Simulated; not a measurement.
# Sr2H2I2, PBE: a self-consistent calculation at fixed positions

Program: an electronic-structure code (development build), plane waves with its own PAW datasets. The cell is strained, with displaced atoms. It was generated, and needn't be a real material.

## Input

Lengths are in Å, energies in eV and positions fractional. Keys for the starting density, mixing and convergence are left out.

```yaml
crystal:
  lattice:
    - [4.19216, -0.150224, 0.145582]
    - [-0.150224, 4.357189, -0.005552]
    - [0.281439, -0.010732, 8.102728]
  atoms:
    - { symbol: Sr, position: [0.991917, 0.44298, 0.210094] }
    - { symbol: Sr, position: [0.535034, 0.973527, 0.792612] }
    - { symbol: H, position: [0.044533, 0.992159, 0.988644] }
    - { symbol: H, position: [0.526118, 0.564414, 0.992002] }
    - { symbol: I, position: [0.02535, 0.51603, 0.682613] }
    - { symbol: I, position: [0.571322, 0.963881, 0.28212] }
kpoints:
  mp_grid: { grid: [4, 4, 3], shift: [0.0, 0.5, 0.0] }
magnetization:
  spin_polarized: false
scf:
  occupations: { method: gaussian, width: 0.0505 }
  lower_state_search: "off"
hamiltonian:
  pseudopotentials: { kind: paw }
  xc: pbe
basis:
  ecutwfc: 420
```

## Result

- Free energy: -22150.5941 eV per cell, -3691.7657 eV per atom (its zero depends on the PAW datasets)
- Energy extrapolated to zero smearing: -22150.5941 eV per cell
- Valence electrons: 56
- k-points at the start of the run: 24
- Spin: not polarised

Electrons near each atom are the smooth valence density's integral over a sphere (radii in Å: Sr 1.40, H 0.66, I 1.40). The spheres may overlap, only waves up to 11 Å⁻¹ are summed, and the values aren't ionic charges.

| Atom | Electrons |
|---|---|
| Sr 1 | 8.13 |
| Sr 2 | 8.07 |
| H 3 | 0.61 |
| H 4 | 0.61 |
| I 5 | 15.23 |
| I 6 | 15.29 |

Long-wave Fourier components of the smooth valence density, as its integral over the cell times exp(-iG·r), in electrons:

| h k l | d, Å | Re | Im |
|---|---|---|---|
| 0 0 1 | 8.088 | -3.02 | -0.96 |
| 0 1 0 | 4.349 | 0.13 | 3.47 |
| 1 0 0 | 4.177 | 1.24 | 5.11 |
| 0 0 2 | 4.044 | -28.6 | -4.01 |
| 0 1 1 | 3.832 | 1.39 | -12.6 |
| 0 1 -1 | 3.829 | 4.26 | 10.7 |
| 1 0 1 | 3.821 | 3.18 | 10.4 |
| 1 0 -1 | 3.611 | -8.51 | -10.2 |
| 1 -1 0 | 3.124 | -26.2 | 10.4 |
| 1 0 2 | 3.012 | -1.76 | -19.9 |
| 1 -1 1 | 2.966 | 10.4 | -1.97 |
| 0 1 2 | 2.963 | -3.81 | 14.1 |
| 0 1 -2 | 2.960 | -1.15 | -17.4 |
| 1 1 0 | 2.912 | -26.2 | 2.61 |

This state isn't known to be the ground state.
